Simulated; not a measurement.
# O9BaTa2Bi2, a composed functional: a self-consistent calculation at fixed positions

Program: an electronic-structure code (development build), plane waves with its own PAW datasets. The cell is strained, with displaced atoms. It was generated, and needn't be a real material.

## Input

Lengths are in Å, energies in eV and positions fractional. Keys for the starting density, mixing and convergence are left out.

```yaml
crystal:
  lattice:
    - [-0.019745, 3.94012, -0.01834]
    - [3.921064, -0.019745, -0.005946]
    - [1.970031, 2.019944, -12.68486]
  atoms:
    - { symbol: O, position: [0.362403, 0.312421, 0.336767] }
    - { symbol: O, position: [0.663842, 0.683868, 0.672394] }
    - { symbol: Ba, position: [0.972646, 0.964741, 0.008819] }
    - { symbol: Ta, position: [0.37523, 0.437226, 0.185777] }
    - { symbol: Ta, position: [0.601671, 0.588941, 0.81601] }
    - { symbol: O, position: [0.494605, 0.472392, 0.017005] }
    - { symbol: O, position: [0.758946, 0.228013, 0.509997] }
    - { symbol: O, position: [0.270844, 0.769673, 0.475957] }
    - { symbol: O, position: [0.905832, 0.386578, 0.150538] }
    - { symbol: O, position: [0.399983, 0.942842, 0.139485] }
    - { symbol: O, position: [0.127205, 0.488832, 0.84086] }
    - { symbol: O, position: [0.589313, 0.04822, 0.845928] }
    - { symbol: Bi, position: [0.17285, 0.262462, 0.595009] }
    - { symbol: Bi, position: [0.851724, 0.757032, 0.410798] }
kpoints:
  mp_grid: { grid: [5, 5, 2], shift: [0.5, 0.5, 0.0] }
magnetization:
  spin_polarized: false
scf:
  occupations: { method: fermi_dirac }
  lower_state_search: "off"
hamiltonian:
  pseudopotentials: { kind: paw }
  xc: { exchange: rpw86, correlation: vwn5 }
basis:
  ecutwfc: 420
```

## Result

- Free energy: -56651.8582 eV per cell, -4046.5613 eV per atom (its zero depends on the PAW datasets)
- Energy extrapolated to zero smearing: -56651.8496 eV per cell
- Valence electrons: 120
- k-points at the start of the run: 26
- Spin: not polarised

Electrons near each atom are the smooth valence density's integral over a sphere (radii in Å: O 0.95, Ba 1.40, Ta 1.40, Bi 1.40). The spheres may overlap, only waves up to 11 Å⁻¹ are summed, and the values aren't ionic charges.

| Atom | Electrons |
|---|---|
| O 1 | 5.70 |
| O 2 | 5.77 |
| Ba 3 | 7.51 |
| Ta 4 | 11.56 |
| Ta 5 | 11.95 |
| O 6 | 5.73 |
| O 7 | 5.75 |
| O 8 | 5.79 |
| O 9 | 5.81 |
| O 10 | 5.82 |
| O 11 | 5.82 |
| O 12 | 5.84 |
| Bi 13 | 12.60 |
| Bi 14 | 12.80 |

Long-wave Fourier components of the smooth valence density, as its integral over the cell times exp(-iG·r), in electrons:

| h k l | d, Å | Re | Im |
|---|---|---|---|
| 0 0 1 | 12.672 | -2.56 | -0.66 |
| 0 0 2 | 6.336 | 6.65 | -1.41 |
| 0 0 3 | 4.224 | -21.5 | -7.02 |
| 1 0 1 | 3.899 | -19.2 | -1.10 |
| 1 0 0 | 3.888 | -9.25 | -1.59 |
| 0 1 1 | 3.877 | -7.27 | -1.81 |
| 0 1 0 | 3.873 | -16.8 | -2.07 |
| 1 0 2 | 3.584 | 1.68 | 0.42 |
| 0 1 2 | 3.561 | -3.02 | 1.78 |
| 1 0 -1 | 3.558 | -2.75 | 1.04 |
| 0 1 -1 | 3.552 | -0.99 | -0.34 |
| 0 0 4 | 3.168 | -14.8 | -2.21 |
| 1 0 3 | 3.125 | 18.3 | 1.95 |
| 0 1 3 | 3.106 | 26.4 | 0.74 |

This state isn't known to be the ground state.
